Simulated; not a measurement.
# Sr4Cu2O4Cl4, r2SCAN: a self-consistent calculation at fixed positions

Program: an electronic-structure code (development build), plane waves with its own PAW datasets. The cell is a slab in vacuum. It was generated, and needn't be a real material.

## Input

Lengths are in Å, energies in eV and positions fractional. Keys for the starting density, mixing and convergence are left out.

```yaml
crystal:
  lattice:
    - [4.134061, 0.0, 0.0]
    - [-2.145843, 8.234934, 0.0]
    - [0.0, 0.0, 17.132082]
  atoms:
    - { symbol: Sr, position: [0.51221, 0.168875, 0.020021] }
    - { symbol: Sr, position: [0.486097, 0.059115, 0.253282] }
    - { symbol: Sr, position: [0.376401, 0.677393, 0.221182] }
    - { symbol: Sr, position: [0.24439, 0.522487, 0.437759] }
    - { symbol: Cu, position: [0.98637, 0.924733, 0.131453] }
    - { symbol: Cu, position: [0.816345, 0.794293, 0.343315] }
    - { symbol: O, position: [0.964615, 0.989972, 0.010833] }
    - { symbol: O, position: [0.91651, 0.891704, 0.24022] }
    - { symbol: O, position: [0.450049, 0.910637, 0.109346] }
    - { symbol: O, position: [0.325356, 0.798591, 0.327819] }
    - { symbol: Cl, position: [0.86701, 0.587274, 0.07856] }
    - { symbol: Cl, position: [0.666136, 0.46038, 0.31536] }
    - { symbol: Cl, position: [0.04523, 0.253405, 0.163851] }
    - { symbol: Cl, position: [0.021217, 0.136221, 0.38576] }
kpoints:
  mp_grid: { grid: [5, 3, 1], shift: [0.5, 0.0, 0.0] }
magnetization:
  spin_polarized: false
scf:
  occupations: { method: fermi_dirac }
  lower_state_search: "off"
hamiltonian:
  pseudopotentials: { kind: paw }
  xc: r2scan
basis:
  ecutwfc: 500
```

## Result

- Free energy: -34103.9725 eV per cell, -2435.9980 eV per atom (its zero depends on the PAW datasets)
- Energy extrapolated to zero smearing: -34103.8668 eV per cell
- Valence electrons: 130
- k-points at the start of the run: 8
- Spin: not polarised

Electrons near each atom are the smooth valence density's integral over a sphere (radii in Å: Sr 1.40, Cu 1.40, O 0.95, Cl 1.28). The spheres may overlap, only waves up to 11 Å⁻¹ are summed, and the values aren't ionic charges.

| Atom | Electrons |
|---|---|
| Sr 1 | 8.00 |
| Sr 2 | 8.08 |
| Sr 3 | 8.21 |
| Sr 4 | 7.93 |
| Cu 5 | 18.65 |
| Cu 6 | 18.57 |
| O 7 | 5.48 |
| O 8 | 5.73 |
| O 9 | 5.51 |
| O 10 | 5.67 |
| Cl 11 | 6.16 |
| Cl 12 | 6.24 |
| Cl 13 | 6.24 |
| Cl 14 | 6.20 |

Long-wave Fourier components of the smooth valence density, as the integral over the cell of the density times exp(-iG·r), in electrons:

| h k l | d, Å | Re | Im |
|---|---|---|---|
| 0 0 1 | 17.132 | 14.6 | -89.2 |
| 0 0 2 | 8.566 | -15.9 | -2.44 |
| 0 1 0 | 8.235 | 31.0 | 27.6 |
| 0 1 1 | 7.422 | 48.6 | -27.8 |
| 0 1 -1 | 7.422 | -4.15 | 15.1 |
| 0 1 2 | 5.937 | -11.5 | -33.5 |
| 0 1 -2 | 5.937 | 0.12 | -0.87 |
| 0 0 3 | 5.711 | 15.4 | -19.2 |
| 0 1 3 | 4.693 | 2.77 | 4.51 |
| 0 1 -3 | 4.693 | -0.54 | 8.48 |
| 0 0 4 | 4.283 | -17.4 | -13.2 |
| 0 2 0 | 4.117 | 4.37 | 12.0 |
| 1 -1 0 | 4.019 | 24.4 | -3.52 |
| 0 2 1 | 4.003 | 26.2 | 4.41 |

This state isn't known to be the ground state.
